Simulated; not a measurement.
# Se5Be2Rb, r2SCAN with spin-orbit coupling: a self-consistent calculation at fixed positions

Program: an electronic-structure code (development build), plane waves with its own PAW datasets. The cell is a known structure type with other elements put in, at an estimated volume, with no exact symmetry. It was generated, and needn't be a real material.

## Input

Lengths are in Å, energies in eV and positions fractional. Keys for the starting density, mixing and convergence are left out.

```yaml
crystal:
  lattice:
    - [4.752548, 2.806035, 0.0]
    - [4.796633, -2.806035, 0.0]
    - [0.127813, -0.041176, -7.322199]
  atoms:
    - { symbol: Se, position: [0.323, 0.315, 0.2] }
    - { symbol: Se, position: [0.584, 0.916, 0.475] }
    - { symbol: Be, position: [0.695, 0.605, 0.587] }
    - { symbol: Se, position: [0.661, 0.673, 0.825] }
    - { symbol: Se, position: [0.034, 0.366, 0.533] }
    - { symbol: Be, position: [0.36, 0.26, 0.437] }
    - { symbol: Se, position: [0.47, 0.48, 0.53] }
    - { symbol: Rb, position: [0.0, 0.0, 0.0] }
kpoints:
  mp_grid: { grid: [4, 4, 3], shift: [0.5, 0.5, 0.0] }
magnetization:
  noncollinear: true
  spin_orbit: true
scf:
  occupations: { method: fermi_dirac }
hamiltonian:
  pseudopotentials: { kind: paw_fr }
  xc: r2scan
basis:
  ecutwfc: 500
```

## Result

- Free energy: -30824.8645 eV per cell, -3853.1081 eV per atom (its zero depends on the PAW datasets)
- Energy extrapolated to zero smearing: -30824.7417 eV per cell
- Valence electrons: 93
- k-points at the start of the run: 24
- Spin: spinor wavefunctions, with every site's spin moment under 0.01 μB

Electrons near each atom are the smooth valence density's integral over a sphere (radii in Å: Se 1.40, Be 1.31, Rb 1.40). The spheres may overlap, only waves up to 11 Å⁻¹ are summed, and the values aren't ionic charges.

| Atom | Electrons |
|---|---|
| Se 1 | 15.19 |
| Se 2 | 15.57 |
| Be 3 | 6.09 |
| Se 4 | 15.18 |
| Se 5 | 15.57 |
| Be 6 | 6.15 |
| Se 7 | 15.51 |
| Rb 8 | 7.46 |

Long-wave Fourier components of the smooth valence density, as its integral over the cell times exp(-iG·r), in electrons:

| h k l | d, Å | Re | Im |
|---|---|---|---|
| 0 0 1 | 7.322 | -27.7 | 2.85 |
| 0 1 0 | 4.855 | -17.3 | -5.94 |
| 1 0 0 | 4.822 | -19.9 | 0.95 |
| 1 1 0 | 4.774 | -22.3 | -5.48 |
| 0 1 1 | 4.072 | -6.81 | -0.24 |
| 1 0 1 | 4.034 | -6.73 | 1.29 |
| 1 1 1 | 4.031 | 32.7 | 6.05 |
| 0 1 -1 | 4.021 | 30.7 | 13.2 |
| 1 0 -1 | 4.020 | 32.0 | -1.43 |
| 1 1 -1 | 3.967 | -8.87 | -2.74 |
| 0 0 2 | 3.661 | 23.5 | -3.11 |
| 0 1 2 | 2.942 | -15.4 | 7.25 |
| 1 1 2 | 2.930 | 13.6 | -7.86 |
| 1 0 2 | 2.921 | -13.5 | -1.60 |

A later search on this cell and these settings reached a lower state, so the state above isn't the ground state.
